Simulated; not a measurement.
# Sb2Te3Ni4, PBE: a self-consistent calculation at fixed positions

Program: an electronic-structure code (development build), plane waves with its own PAW datasets. The cell is a crystal's, with a point defect. It was generated, and needn't be a real material.

## Input

Lengths are in Å, energies in eV and positions fractional. Keys for the starting density, mixing and convergence are left out.

```yaml
crystal:
  lattice:
    - [3.853511, 0.095838, 0.064698]
    - [-1.843757, 3.381028, 0.017477]
    - [0.259158, 0.230463, 15.796505]
  atoms:
    - { symbol: Sb, position: [0.413924, 0.718237, 0.25738] }
    - { symbol: Sb, position: [0.693186, 0.392487, 0.738786] }
    - { symbol: Te, position: [0.25187, 0.654008, 0.585139] }
    - { symbol: Te, position: [0.604325, 0.356092, 0.102125] }
    - { symbol: Te, position: [0.672563, 0.269851, 0.414823] }
    - { symbol: Ni, position: [0.985038, 0.958399, 0.178818] }
    - { symbol: Ni, position: [0.004929, 0.000904, 0.668786] }
    - { symbol: Ni, position: [0.036501, 0.053493, 0.313528] }
    - { symbol: Ni, position: [0.048373, 0.006605, 0.850969] }
kpoints:
  mp_grid: { grid: [5, 5, 2], shift: [0.0, 0.5, 0.0] }
magnetization:
  spin_polarized: false
scf:
  occupations: { method: fermi_dirac }
  lower_state_search: "off"
hamiltonian:
  pseudopotentials: { kind: paw }
  xc: pbe
basis:
  ecutwfc: 420
```

## Result

- Free energy: -57265.2782 eV per cell, -6362.8087 eV per atom (its zero depends on the PAW datasets)
- Energy extrapolated to zero smearing: -57265.1549 eV per cell
- Valence electrons: 150
- k-points at the start of the run: 26
- Spin: not polarised

Electrons near each atom are the smooth valence density's integral over a sphere (radii in Å: Sb 1.40, Te 1.40, Ni 1.38). The spheres may overlap, only waves up to 11 Å⁻¹ are summed, and the values aren't ionic charges.

| Atom | Electrons |
|---|---|
| Sb 1 | 13.46 |
| Sb 2 | 13.17 |
| Te 3 | 14.14 |
| Te 4 | 14.15 |
| Te 5 | 14.06 |
| Ni 6 | 18.30 |
| Ni 7 | 18.05 |
| Ni 8 | 18.24 |
| Ni 9 | 17.02 |

Long-wave Fourier components of the smooth valence density, as its integral over the cell times exp(-iG·r), in electrons:

| h k l | d, Å | Re | Im |
|---|---|---|---|
| 0 0 1 | 15.785 | -13.4 | -12.0 |
| 0 0 2 | 7.893 | -45.8 | -14.0 |
| 0 0 3 | 5.262 | 0.81 | 2.08 |
| 0 0 4 | 3.946 | -24.0 | -0.74 |
| 1 0 0 | 3.427 | 31.6 | 2.62 |
| 0 1 0 | 3.425 | 33.2 | -8.16 |
| 1 0 1 | 3.379 | 1.80 | 15.1 |
| 0 1 1 | 3.366 | 4.42 | -6.96 |
| 0 1 -1 | 3.328 | 3.07 | 3.16 |
| 1 0 -1 | 3.320 | -1.56 | -4.61 |
| 1 -1 0 | 3.288 | 33.5 | -15.1 |
| 1 -1 1 | 3.228 | 24.5 | -13.5 |
| 1 -1 -1 | 3.210 | 7.58 | -9.24 |
| 1 0 2 | 3.193 | -24.9 | 3.07 |

This state isn't known to be the ground state.
